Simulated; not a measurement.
# CoO3Ca2, r2SCAN +U: a self-consistent calculation at fixed positions

Program: an electronic-structure code (development build), plane waves with its own PAW datasets. The cell is strained, with displaced atoms. It was generated, and needn't be a real material.

## Input

Lengths are in Å, energies in eV and positions fractional. Keys for the starting density, mixing and convergence are left out.

```yaml
crystal:
  lattice:
    - [2.330531, 2.216618, -0.018805]
    - [2.375441, -2.264244, -0.027658]
    - [1.597913, -0.035975, -10.437471]
  atoms:
    - { symbol: Co, position: [0.725925, 0.682708, 0.49472] }
    - { symbol: O, position: [0.162444, 0.169976, 0.503319] }
    - { symbol: O, position: [0.831932, 0.818007, 0.331933] }
    - { symbol: Ca, position: [0.330179, 0.304576, 0.280561] }
    - { symbol: Ca, position: [0.183674, 0.203176, 0.719005] }
    - { symbol: O, position: [0.727238, 0.715069, 0.659261] }
kpoints:
  mp_grid: { grid: [6, 6, 2], shift: [0.5, 0.5, 0.5] }
magnetization:
  spin_polarized: true
scf:
  occupations: { method: methfessel_paxton, width: 0.2582 }
hamiltonian:
  pseudopotentials: { kind: paw }
  xc: r2scan
  hubbard:
    projectors: atomic
    sites: [{ species: Co, l: d, u: 7.08, j: 0.42 }]
    double_counting: amf
total_charge: -1
basis:
  ecutwfc: 500
```

## Result

- Free energy: -10481.0671 eV per cell, -1746.8445 eV per atom (its zero depends on the PAW datasets)
- Energy extrapolated to zero smearing: -10481.0656 eV per cell
- Valence electrons: 56
- k-points at the start of the run: 36
- Spin: collinear
- Total spin moment of the cell: about 1.0 μB

Electrons near each atom are the smooth valence density's integral over a sphere (radii in Å: Co 1.39, O 0.95, Ca 1.40). The spheres may overlap, only waves up to 11 Å⁻¹ are summed, and the values aren't ionic charges. The spin moments are the program's own, from other spheres that don't overlap.

| Atom | Electrons | Spin moment, μB |
|---|---|---|
| Co 1 | 17.52 | 0.79 |
| O 2 | 5.74 | 0.05 |
| O 3 | 5.88 | -0.02 |
| Ca 4 | 8.73 | -0.01 |
| Ca 5 | 8.71 | 0.01 |
| O 6 | 5.85 | 0.01 |

Eigenvalues of the Hubbard occupation matrices (spin up; spin down):

- Co 1 3d: 0.18 0.98 0.99 1.00 1.00; 0.08 0.22 0.99 0.99 1.00

Long-wave Fourier components of the smooth valence density, as its integral over the cell times exp(-iG·r), in electrons:

| h k l | d, Å | Re | Im |
|---|---|---|---|
| 0 0 1 | 10.421 | -32.1 | -0.58 |
| 0 0 2 | 5.211 | 1.01 | 0.41 |
| 0 0 3 | 3.474 | -0.99 | -0.16 |
| 0 1 0 | 3.256 | -2.32 | 5.29 |
| 0 1 1 | 3.215 | 3.03 | -8.73 |
| 1 0 0 | 3.194 | 1.76 | 6.86 |
| 1 0 1 | 3.150 | -0.90 | -8.41 |
| 0 1 -1 | 3.010 | 2.14 | -10.8 |
| 1 0 -1 | 2.965 | -1.54 | -13.1 |
| 0 1 2 | 2.917 | -3.65 | 13.6 |
| 1 0 2 | 2.864 | -0.34 | 13.7 |
| 0 1 -2 | 2.628 | -2.60 | 11.3 |
| 0 0 4 | 2.605 | 18.3 | 0.74 |
| 1 0 -2 | 2.600 | 0.33 | 12.1 |

This state isn't known to be the ground state.
